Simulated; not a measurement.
# F6As2, PBE with spin-orbit coupling: a self-consistent calculation at fixed positions

Program: an electronic-structure code (development build), plane waves with its own PAW datasets. The cell is a crystal's, with a point defect. It was generated, and needn't be a real material.

## Input

Lengths are in Å, energies in eV and positions fractional. Keys for the starting density, mixing and convergence are left out.

```yaml
crystal:
  lattice:
    - [2.278626, -1.825151, -4.416168]
    - [0.072438, 2.717795, -4.284536]
    - [3.817219, 4.648478, 0.101979]
  atoms:
    - { symbol: F, position: [0.2176, 0.555429, 0.635932] }
    - { symbol: As, position: [0.841338, 0.344815, 0.426333] }
    - { symbol: F, position: [0.435578, 0.836785, 0.26439] }
    - { symbol: F, position: [0.719153, 0.199361, 0.252647] }
    - { symbol: F, position: [0.067115, 0.484383, 0.275308] }
    - { symbol: F, position: [0.609613, 0.1957, 0.75784] }
    - { symbol: As, position: [0.247308, 0.815352, 0.744959] }
    - { symbol: F, position: [0.941033, 0.444187, 0.771788] }
kpoints:
  mp_grid: { grid: [4, 5, 4], shift: [0.5, 0.0, 0.5] }
magnetization:
  noncollinear: true
  spin_orbit: true
scf:
  occupations: { method: fermi_dirac }
hamiltonian:
  pseudopotentials: { kind: paw_fr }
  xc: pbe
basis:
  ecutwfc: 420
```

## Result

- Free energy: -14554.4022 eV per cell, -1819.3003 eV per atom (its zero depends on the PAW datasets)
- Energy extrapolated to zero smearing: -14554.3841 eV per cell
- Valence electrons: 72
- k-points at the start of the run: 40
- Spin: spinor wavefunctions, with every site's spin moment under 0.01 μB

Electrons near each atom are the smooth valence density's integral over a sphere (radii in Å: F 0.96, As 1.40). The spheres may overlap, only waves up to 11 Å⁻¹ are summed, and the values aren't ionic charges.

| Atom | Electrons |
|---|---|
| F 1 | 6.71 |
| As 2 | 14.78 |
| F 3 | 6.57 |
| F 4 | 6.68 |
| F 5 | 6.68 |
| F 6 | 6.58 |
| As 7 | 14.07 |
| F 8 | 6.58 |

Long-wave Fourier components of the smooth valence density, as its integral over the cell times exp(-iG·r), in electrons:

| h k l | d, Å | Re | Im |
|---|---|---|---|
| 0 0 1 | 5.261 | -16.3 | 5.52 |
| 1 1 0 | 4.354 | 12.5 | -8.68 |
| 1 0 0 | 4.314 | 7.69 | -0.54 |
| 0 1 1 | 4.171 | -0.32 | 6.40 |
| 1 0 -1 | 3.934 | -21.0 | -3.87 |
| 1 1 1 | 3.914 | -11.9 | 13.3 |
| 0 1 0 | 3.775 | -11.7 | -5.84 |
| 1 1 -1 | 2.982 | 2.64 | -2.28 |
| 1 0 1 | 2.948 | 7.39 | -1.93 |
| 0 1 2 | 2.923 | 6.52 | -8.06 |
| 2 1 0 | 2.647 | -4.41 | -4.79 |
| 0 0 2 | 2.630 | -28.6 | 6.13 |
| 1 0 -2 | 2.601 | 14.5 | 3.96 |
| 1 1 2 | 2.582 | 8.34 | -3.61 |

This state isn't known to be the ground state.
